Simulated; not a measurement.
# Ta4Se8, r2SCAN with spin-orbit coupling: a self-consistent calculation at fixed positions

Program: an electronic-structure code (development build), plane waves with its own PAW datasets. The cell is strained, with displaced atoms. It was generated, and needn't be a real material.

## Input

Lengths are in Å, energies in eV and positions fractional. Keys for the starting density, mixing and convergence are left out.

```yaml
crystal:
  lattice:
    - [1.67196, 2.959264, 0.013917]
    - [-1.783461, 3.023639, 0.046651]
    - [-0.243236, 0.259847, 25.24033]
  atoms:
    - { symbol: Ta, position: [0.329433, 0.33975, 0.629113] }
    - { symbol: Ta, position: [0.658922, 0.669768, 0.128321] }
    - { symbol: Ta, position: [0.327193, 0.339583, 0.879301] }
    - { symbol: Ta, position: [0.675693, 0.666375, 0.384099] }
    - { symbol: Se, position: [0.000885, 0.004086, 0.178579] }
    - { symbol: Se, position: [0.98267, 0.018919, 0.677537] }
    - { symbol: Se, position: [0.31494, 0.335589, 0.3085] }
    - { symbol: Se, position: [0.661904, 0.668015, 0.806435] }
    - { symbol: Se, position: [0.319922, 0.347028, 0.44177] }
    - { symbol: Se, position: [0.672608, 0.652171, 0.944494] }
    - { symbol: Se, position: [0.994659, 0.019523, 0.053493] }
    - { symbol: Se, position: [0.006313, 0.021135, 0.550117] }
kpoints:
  mp_grid: { grid: [6, 6, 1], shift: [0.0, 0.5, 0.0] }
magnetization:
  noncollinear: true
  spin_orbit: true
scf:
  occupations: { method: gaussian, width: 0.0443 }
hamiltonian:
  pseudopotentials: { kind: paw_fr }
  xc: r2scan
basis:
  ecutwfc: 500
```

## Result

- Free energy: -83487.7528 eV per cell, -6957.3127 eV per atom (its zero depends on the PAW datasets)
- Energy extrapolated to zero smearing: -83487.7474 eV per cell
- Valence electrons: 180
- k-points at the start of the run: 18
- Spin: spinor wavefunctions, with every site's spin moment under 0.01 μB

Electrons near each atom are the smooth valence density's integral over a sphere (radii in Å: Ta 1.40, Se 1.40). The spheres may overlap, only waves up to 11 Å⁻¹ are summed, and the values aren't ionic charges.

| Atom | Electrons |
|---|---|
| Ta 1 | 11.49 |
| Ta 2 | 11.48 |
| Ta 3 | 11.11 |
| Ta 4 | 11.25 |
| Se 5 | 15.61 |
| Se 6 | 15.69 |
| Se 7 | 14.99 |
| Se 8 | 15.05 |
| Se 9 | 15.41 |
| Se 10 | 15.19 |
| Se 11 | 15.01 |
| Se 12 | 14.95 |

Long-wave Fourier components of the smooth valence density, as the integral over the cell of the density times exp(-iG·r), in electrons:

| h k l | d, Å | Re | Im |
|---|---|---|---|
| 0 0 1 | 25.233 | -0.51 | -0.22 |
| 0 0 2 | 12.617 | 6.61 | -2.42 |
| 0 0 3 | 8.411 | -0.49 | -1.90 |
| 0 0 4 | 6.308 | -34.3 | 5.63 |
| 0 0 5 | 5.047 | 0.81 | -0.51 |
| 0 0 6 | 4.205 | 12.4 | 8.94 |
| 0 0 7 | 3.605 | -0.68 | 2.73 |
| 0 0 8 | 3.154 | -56.1 | -28.3 |
| 0 1 0 | 3.039 | 6.39 | -3.95 |
| 0 1 1 | 3.027 | -7.04 | 23.1 |
| 0 1 -1 | 3.008 | 7.34 | 24.1 |
| 1 1 0 | 2.989 | 8.29 | -4.14 |
| 1 1 1 | 2.976 | 9.36 | -22.3 |
| 0 1 2 | 2.973 | -0.28 | -46.4 |

A later search on this cell and these settings reached a lower state, so the state above isn't the ground state.
